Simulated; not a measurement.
# P10Lu2, PBE: a self-consistent calculation at fixed positions

Program: an electronic-structure code (development build), plane waves with its own PAW datasets. The cell is a known structure type with other elements put in, at an estimated volume. It was generated, and needn't be a real material.

## Input

Lengths are in Å, energies in eV and positions fractional. Keys for the starting density, mixing and convergence are left out.

```yaml
crystal:
  lattice:
    - [4.715205, 0.0, 0.0]
    - [0.0, 9.336782, 0.0]
    - [-1.422283, 0.0, 5.191861]
  atoms:
    - { symbol: P, position: [0.2097, 0.25, 0.5715] }
    - { symbol: P, position: [0.7903, 0.75, 0.4285] }
    - { symbol: Lu, position: [0.45164, 0.25, 0.12384] }
    - { symbol: Lu, position: [0.54836, 0.75, 0.87616] }
    - { symbol: P, position: [0.7937, 0.042, 0.8909] }
    - { symbol: P, position: [0.2063, 0.542, 0.1091] }
    - { symbol: P, position: [0.2063, 0.958, 0.1091] }
    - { symbol: P, position: [0.7937, 0.458, 0.8909] }
    - { symbol: P, position: [0.8789, 0.0899, 0.5371] }
    - { symbol: P, position: [0.1211, 0.5899, 0.4629] }
    - { symbol: P, position: [0.1211, 0.9101, 0.4629] }
    - { symbol: P, position: [0.8789, 0.4101, 0.5371] }
kpoints:
  mp_grid: { grid: [4, 2, 4], shift: [0.0, 0.5, 0.5] }
magnetization:
  spin_polarized: false
scf:
  occupations: { method: fermi_dirac }
  lower_state_search: "off"
hamiltonian:
  pseudopotentials: { kind: paw }
  xc: pbe
basis:
  ecutwfc: 420
```

## Result

- Free energy: -37026.8026 eV per cell, -3085.5669 eV per atom (its zero depends on the PAW datasets)
- Energy extrapolated to zero smearing: -37026.7861 eV per cell
- Valence electrons: 100
- k-points at the start of the run: 8
- Spin: not polarised

Electrons near each atom are the smooth valence density's integral over a sphere (radii in Å: P 1.39, Lu 1.40). The spheres may overlap, only waves up to 11 Å⁻¹ are summed, and the values aren't ionic charges.

| Atom | Electrons |
|---|---|
| P 1 | 4.88 |
| P 2 | 4.88 |
| Lu 3 | 22.75 |
| Lu 4 | 22.75 |
| P 5 | 4.88 |
| P 6 | 4.88 |
| P 7 | 4.88 |
| P 8 | 4.88 |
| P 9 | 5.14 |
| P 10 | 5.14 |
| P 11 | 5.14 |
| P 12 | 5.14 |

Long-wave Fourier components of the smooth valence density, as its integral over the cell times exp(-iG·r), in electrons:

| h k l | d, Å | Re | Im |
|---|---|---|---|
| 0 0 1 | 5.192 | 21.5 | 0.00 |
| 0 2 0 | 4.668 | -31.2 | 0.00 |
| 1 0 0 | 4.548 | -25.4 | 0.00 |
| 0 1 1 | 4.537 | -22.5 | 0.00 |
| 0 1 -1 | 4.537 | 22.5 | 0.00 |
| 1 1 0 | 4.088 | -10.3 | 0.00 |
| 1 -1 0 | 4.088 | 10.3 | 0.00 |
| 1 0 -1 | 3.982 | -18.9 | 0.00 |
| 1 1 -1 | 3.663 | -32.5 | 0.00 |
| 1 -1 -1 | 3.663 | 32.5 | 0.00 |
| 0 2 1 | 3.471 | -19.6 | 0.00 |
| 0 2 -1 | 3.471 | -19.6 | 0.00 |
| 1 2 0 | 3.257 | 37.6 | 0.00 |
| 1 -2 0 | 3.257 | 37.6 | 0.00 |

This state isn't known to be the ground state.
